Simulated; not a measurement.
# LuB2, HSE06: a self-consistent calculation at fixed positions

Program: an electronic-structure code (development build), plane waves with its own PAW datasets. The cell is a known structure type with other elements put in, at an estimated volume. It was generated, and needn't be a real material.

## Input

Lengths are in Å, energies in eV and positions fractional. Keys for the starting density, mixing and convergence are left out.

```yaml
crystal:
  lattice:
    - [0.0, 2.565002, 2.565002]
    - [2.565002, 0.0, 2.565002]
    - [2.565002, 2.565002, 0.0]
  atoms:
    - { symbol: Lu, position: [0.0, 0.0, 0.0] }
    - { symbol: B, position: [0.25, 0.25, 0.25] }
    - { symbol: B, position: [0.75, 0.75, 0.75] }
kpoints:
  mp_grid: { grid: [4, 4, 4], shift: [0, 0, 0] }
magnetization:
  spin_polarized: false
scf:
  occupations: { method: fermi_dirac, width: 0.0517 }
hamiltonian:
  pseudopotentials: { kind: paw }
  xc: hse06
basis:
  ecutwfc: 420
```

## Result

The hybrid ran on the mesh above. Its free energy and density were then corrected to a 6×6×6 mesh, by adding the change that a PBE run showed between the two meshes.

- Free energy: -15039.4295 eV per cell, -5013.1432 eV per atom (its zero depends on the PAW datasets)
- Valence electrons: 31
- k-points at the start of the run: 8
- Spin: not polarised

Electrons near each atom are the smooth valence density's integral over a sphere (radii in Å: Lu 1.40, B 1.15). The spheres may overlap, only waves up to 11 Å⁻¹ are summed, and the values aren't ionic charges.

| Atom | Electrons |
|---|---|
| Lu 1 | 23.98 |
| B 2 | 2.83 |
| B 3 | 2.83 |

Long-wave Fourier components of the smooth valence density, as the integral over the cell of the density times exp(-iG·r), in electrons:

| h k l | d, Å | Re | Im |
|---|---|---|---|
| 0 0 1 | 2.962 | 17.1 | 0.00 |
| 0 1 0 | 2.962 | 17.1 | 0.00 |
| 1 0 0 | 2.962 | 17.1 | 0.00 |
| 1 1 1 | 2.962 | 17.1 | 0.00 |
| 0 1 1 | 2.565 | 13.6 | 0.00 |
| 1 0 1 | 2.565 | 13.6 | 0.00 |
| 1 1 0 | 2.565 | 13.6 | 0.00 |
| 0 1 -1 | 1.814 | 11.7 | 0.00 |
| 1 0 -1 | 1.814 | 11.7 | 0.00 |
| 1 1 2 | 1.814 | 11.7 | 0.00 |
| 1 2 1 | 1.814 | 11.7 | 0.00 |
| 1 -1 0 | 1.814 | 11.7 | 0.00 |
| 2 1 1 | 1.814 | 11.7 | 0.00 |
| 0 1 2 | 1.547 | 8.94 | 0.00 |

This state isn't known to be the ground state.
